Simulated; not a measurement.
# La2Co4, r2SCAN: a self-consistent calculation at fixed positions

Program: an electronic-structure code (development build), plane waves with its own PAW datasets. The cell is a known structure type with other elements put in, at an estimated volume. It was generated, and needn't be a real material.

## Input

Lengths are in Å, energies in eV and positions fractional. Keys for the starting density, mixing and convergence are left out.

```yaml
crystal:
  lattice:
    - [0.0, 3.657909, 3.657909]
    - [3.657909, 0.0, 3.657909]
    - [3.657909, 3.657909, 0.0]
  atoms:
    - { symbol: La, position: [0.0, 0.0, 0.0] }
    - { symbol: La, position: [0.25, 0.25, 0.25] }
    - { symbol: Co, position: [0.625, 0.625, 0.625] }
    - { symbol: Co, position: [0.125, 0.625, 0.625] }
    - { symbol: Co, position: [0.625, 0.625, 0.125] }
    - { symbol: Co, position: [0.625, 0.125, 0.625] }
kpoints:
  mp_grid: { grid: [4, 4, 4], shift: [0.0, 0.0, 0.0] }
magnetization:
  spin_polarized: false
scf:
  occupations: { method: gaussian, width: 0.0147 }
  lower_state_search: "off"
hamiltonian:
  pseudopotentials: { kind: paw }
  xc: r2scan
basis:
  ecutwfc: 500
```

## Result

- Free energy: -33054.2550 eV per cell, -5509.0425 eV per atom (its zero depends on the PAW datasets)
- Energy extrapolated to zero smearing: -33054.2545 eV per cell
- Valence electrons: 90
- k-points at the start of the run: 8
- Spin: not polarised

Electrons near each atom are the smooth valence density's integral over a sphere (radii in Å: La 1.40, Co 1.39). The spheres may overlap, only waves up to 11 Å⁻¹ are summed, and the values aren't ionic charges.

| Atom | Electrons |
|---|---|
| La 1 | 8.50 |
| La 2 | 8.50 |
| Co 3 | 16.76 |
| Co 4 | 16.76 |
| Co 5 | 16.76 |
| Co 6 | 16.76 |

Long-wave Fourier components of the smooth valence density, as its integral over the cell times exp(-iG·r), in electrons:

| h k l | d, Å | Re | Im |
|---|---|---|---|
| 0 0 1 | 4.224 | -14.2 | 14.2 |
| 0 1 0 | 4.224 | -14.2 | 14.2 |
| 1 0 0 | 4.224 | -14.2 | 14.2 |
| 1 1 1 | 4.224 | -14.2 | -14.2 |
| 0 1 -1 | 2.587 | 5.87 | 0.00 |
| 1 0 -1 | 2.587 | 5.87 | 0.00 |
| 1 1 2 | 2.587 | 5.87 | 0.00 |
| 1 2 1 | 2.587 | 5.87 | 0.00 |
| 1 -1 0 | 2.587 | 5.87 | 0.00 |
| 2 1 1 | 2.587 | 5.87 | 0.00 |
| 0 1 2 | 2.206 | 16.6 | 16.6 |
| 0 2 1 | 2.206 | 16.6 | 16.6 |
| 1 0 2 | 2.206 | 16.6 | 16.6 |
| 1 1 -1 | 2.206 | 16.6 | -16.6 |

This state isn't known to be the ground state.
